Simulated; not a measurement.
# Cs2, PBE: a self-consistent calculation at fixed positions

Program: an electronic-structure code (development build), plane waves with its own PAW datasets. The cell is a known structure type with other elements put in, at an estimated volume. It was generated, and needn't be a real material.

## Input

Lengths are in Å, energies in eV and positions fractional. Keys for the starting density, mixing and convergence are left out.

```yaml
crystal:
  lattice:
    - [2.089894, 3.619802, 0.0]
    - [-2.089894, 3.619802, 0.0]
    - [0.0, 0.0, 6.603793]
  atoms:
    - { symbol: Cs, position: [0.33333, 0.33334, 0.25] }
    - { symbol: Cs, position: [0.66666, 0.66667, 0.75] }
kpoints:
  mp_grid: { grid: [5, 5, 3], shift: [0.0, 0.0, 0.0] }
magnetization:
  spin_polarized: false
scf:
  occupations: { method: fermi_dirac }
  lower_state_search: "off"
hamiltonian:
  pseudopotentials: { kind: paw }
  xc: pbe
basis:
  ecutwfc: 420
```

## Result

- Free energy: -11340.2489 eV per cell, -5670.1245 eV per atom (its zero depends on the PAW datasets)
- Energy extrapolated to zero smearing: -11340.1868 eV per cell
- Valence electrons: 18
- k-points at the start of the run: 10
- Spin: not polarised

Electrons near each atom are the smooth valence density's integral over a sphere (radii in Å: Cs 1.40). The spheres may overlap, only waves up to 11 Å⁻¹ are summed, and the values aren't ionic charges.

| Atom | Electrons |
|---|---|
| Cs 1 | 6.70 |
| Cs 2 | 6.70 |

Long-wave Fourier components of the smooth valence density, as its integral over the cell times exp(-iG·r), in electrons:

| h k l | d, Å | Re | Im |
|---|---|---|---|
| 0 1 0 | 3.620 | -3.97 | 0.00 |
| 1 1 0 | 3.620 | -3.97 | 0.00 |
| 1 0 0 | 3.620 | -3.97 | 0.00 |
| 0 0 2 | 3.302 | -6.98 | 0.00 |
| 0 1 1 | 3.174 | -5.71 | 0.00 |
| 0 1 -1 | 3.174 | 5.71 | 0.00 |
| 1 1 1 | 3.174 | 5.71 | 0.00 |
| 1 1 -1 | 3.174 | -5.71 | 0.00 |
| 1 0 1 | 3.174 | -5.71 | 0.00 |
| 1 0 -1 | 3.174 | 5.71 | 0.00 |
| 0 1 2 | 2.439 | 1.73 | 0.00 |
| 0 1 -2 | 2.439 | 1.73 | 0.00 |
| 1 0 2 | 2.439 | 1.73 | 0.00 |
| 1 0 -2 | 2.439 | 1.73 | 0.00 |

This state isn't known to be the ground state.
